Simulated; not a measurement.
# Ba6N4Ge4, PBE: a self-consistent calculation at fixed positions

Program: an electronic-structure code (development build), plane waves with its own PAW datasets. The cell matches entry 1005031 of the Crystallography Open Database, at 1.020 times its volume per atom.

## Input

Lengths are in Å, energies in eV and positions fractional. Keys for the starting density, mixing and convergence are left out.

```yaml
crystal:
  lattice:
    - [9.683443, 0.0, 0.0]
    - [0.0, 4.073456, 0.0]
    - [-4.076275, 0.0, 9.351122]
  atoms:
    - { symbol: Ba, position: [0.0287, 0.25, 0.1739] }
    - { symbol: Ba, position: [0.9713, 0.75, 0.8261] }
    - { symbol: "N", position: [0.0715, 0.25, 0.6764] }
    - { symbol: "N", position: [0.9285, 0.75, 0.3236] }
    - { symbol: "N", position: [0.183, 0.25, 0.0003] }
    - { symbol: "N", position: [0.817, 0.75, 0.9997] }
    - { symbol: Ge, position: [0.2468, 0.25, 0.8472] }
    - { symbol: Ge, position: [0.7532, 0.75, 0.1528] }
    - { symbol: Ge, position: [0.4218, 0.25, 0.4455] }
    - { symbol: Ge, position: [0.5782, 0.75, 0.5545] }
    - { symbol: Ba, position: [0.6143, 0.25, 0.8558] }
    - { symbol: Ba, position: [0.3857, 0.75, 0.1442] }
    - { symbol: Ba, position: [0.8123, 0.25, 0.4416] }
    - { symbol: Ba, position: [0.1877, 0.75, 0.5584] }
kpoints:
  mp_grid: { grid: [2, 5, 2], shift: [0.5, 0.5, 0.0] }
magnetization:
  spin_polarized: false
scf:
  occupations: { method: fermi_dirac }
  lower_state_search: "off"
hamiltonian:
  pseudopotentials: { kind: paw }
  xc: pbe
basis:
  ecutwfc: 420
```

## Result

- Free energy: -54421.7787 eV per cell, -3887.2699 eV per atom (its zero depends on the PAW datasets)
- Energy extrapolated to zero smearing: -54421.7139 eV per cell
- Valence electrons: 136
- k-points at the start of the run: 6
- Spin: not polarised

Electrons near each atom are the smooth valence density's integral over a sphere (radii in Å: Ba 1.40, N 1.02, Ge 1.40). The spheres may overlap, only waves up to 11 Å⁻¹ are summed, and the values aren't ionic charges.

| Atom | Electrons |
|---|---|
| Ba 1 | 7.42 |
| Ba 2 | 7.42 |
| N 3 | 4.76 |
| N 4 | 4.76 |
| N 5 | 4.75 |
| N 6 | 4.75 |
| Ge 7 | 13.43 |
| Ge 8 | 13.43 |
| Ge 9 | 12.89 |
| Ge 10 | 12.89 |
| Ba 11 | 7.38 |
| Ba 12 | 7.38 |
| Ba 13 | 7.40 |
| Ba 14 | 7.40 |

Long-wave Fourier components of the smooth valence density, as its integral over the cell times exp(-iG·r), in electrons:

| h k l | d, Å | Re | Im |
|---|---|---|---|
| 0 0 1 | 9.351 | -2.00 | 0.00 |
| 1 0 0 | 8.877 | 0.39 | 0.00 |
| 1 0 -1 | 8.305 | 0.75 | 0.00 |
| 1 0 1 | 5.443 | 30.8 | 0.00 |
| 1 0 -2 | 5.052 | -27.5 | 0.00 |
| 2 0 -1 | 4.826 | -42.5 | 0.00 |
| 0 0 2 | 4.676 | 13.1 | 0.00 |
| 2 0 0 | 4.438 | -6.25 | 0.00 |
| 2 0 -2 | 4.152 | 11.1 | 0.00 |
| 0 1 1 | 3.735 | 12.9 | 0.00 |
| 0 1 -1 | 3.735 | -12.9 | 0.00 |
| 1 1 0 | 3.702 | -29.4 | 0.00 |
| 1 -1 0 | 3.702 | 29.4 | 0.00 |
| 1 1 -1 | 3.657 | -11.6 | 0.00 |

This state isn't known to be the ground state.
